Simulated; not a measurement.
# WCu2Se4, PBE: a self-consistent calculation at fixed positions

Program: an electronic-structure code (development build), plane waves with its own PAW datasets. The cell is a known structure type with other elements put in, then strained and with its atoms displaced. It was generated, and needn't be a real material.

## Input

Lengths are in Å, energies in eV and positions fractional. Keys for the starting density, mixing and convergence are left out.

```yaml
crystal:
  lattice:
    - [0.001197, 5.784531, 0.000414]
    - [5.771169, 0.001197, 0.015977]
    - [2.871409, 2.892481, -5.340241]
  atoms:
    - { symbol: W, position: [0.973965, 0.978555, 0.02556] }
    - { symbol: Cu, position: [0.985541, 0.465923, 0.001669] }
    - { symbol: Cu, position: [0.524117, 0.996703, 0.000755] }
    - { symbol: Se, position: [0.336251, 0.343144, 0.751874] }
    - { symbol: Se, position: [0.632958, 0.133398, 0.226821] }
    - { symbol: Se, position: [0.863432, 0.892317, 0.785456] }
    - { symbol: Se, position: [0.132642, 0.660271, 0.220999] }
kpoints:
  mp_grid: { grid: [4, 4, 4], shift: [0.0, 0.5, 0.5] }
magnetization:
  spin_polarized: false
scf:
  occupations: { method: fermi_dirac }
  lower_state_search: "off"
hamiltonian:
  pseudopotentials: { kind: paw }
  xc: pbe
basis:
  ecutwfc: 420
```

## Result

- Free energy: -45512.1127 eV per cell, -6501.7304 eV per atom (its zero depends on the PAW datasets)
- Energy extrapolated to zero smearing: -45512.1112 eV per cell
- Valence electrons: 116
- k-points at the start of the run: 32
- Spin: not polarised

Electrons near each atom are the smooth valence density's integral over a sphere (radii in Å: W 1.40, Cu 1.40, Se 1.40). The spheres may overlap, only waves up to 11 Å⁻¹ are summed, and the values aren't ionic charges.

| Atom | Electrons |
|---|---|
| W 1 | 13.05 |
| Cu 2 | 18.75 |
| Cu 3 | 19.00 |
| Se 4 | 15.16 |
| Se 5 | 15.39 |
| Se 6 | 15.52 |
| Se 7 | 15.32 |

Long-wave Fourier components of the smooth valence density, as its integral over the cell times exp(-iG·r), in electrons:

| h k l | d, Å | Re | Im |
|---|---|---|---|
| 0 0 1 | 5.348 | 53.2 | -1.97 |
| 0 1 0 | 5.091 | 16.1 | -3.31 |
| 1 0 0 | 5.088 | 12.8 | 4.53 |
| 1 0 1 | 5.088 | 15.0 | 7.57 |
| 0 1 1 | 5.067 | 17.9 | -0.12 |
| 1 1 1 | 4.086 | -20.5 | -3.84 |
| 1 -1 0 | 4.085 | -22.5 | 5.71 |
| 1 1 0 | 3.253 | -22.0 | 43.9 |
| 1 -1 1 | 3.252 | -27.4 | 48.5 |
| 1 1 2 | 3.241 | -18.8 | -45.3 |
| 1 -1 -1 | 3.240 | -18.5 | -38.8 |
| 0 1 -1 | 3.041 | 5.76 | 0.37 |
| 1 0 -1 | 3.035 | 7.47 | 6.07 |
| 1 0 2 | 3.035 | 2.85 | 6.39 |

This state isn't known to be the ground state.
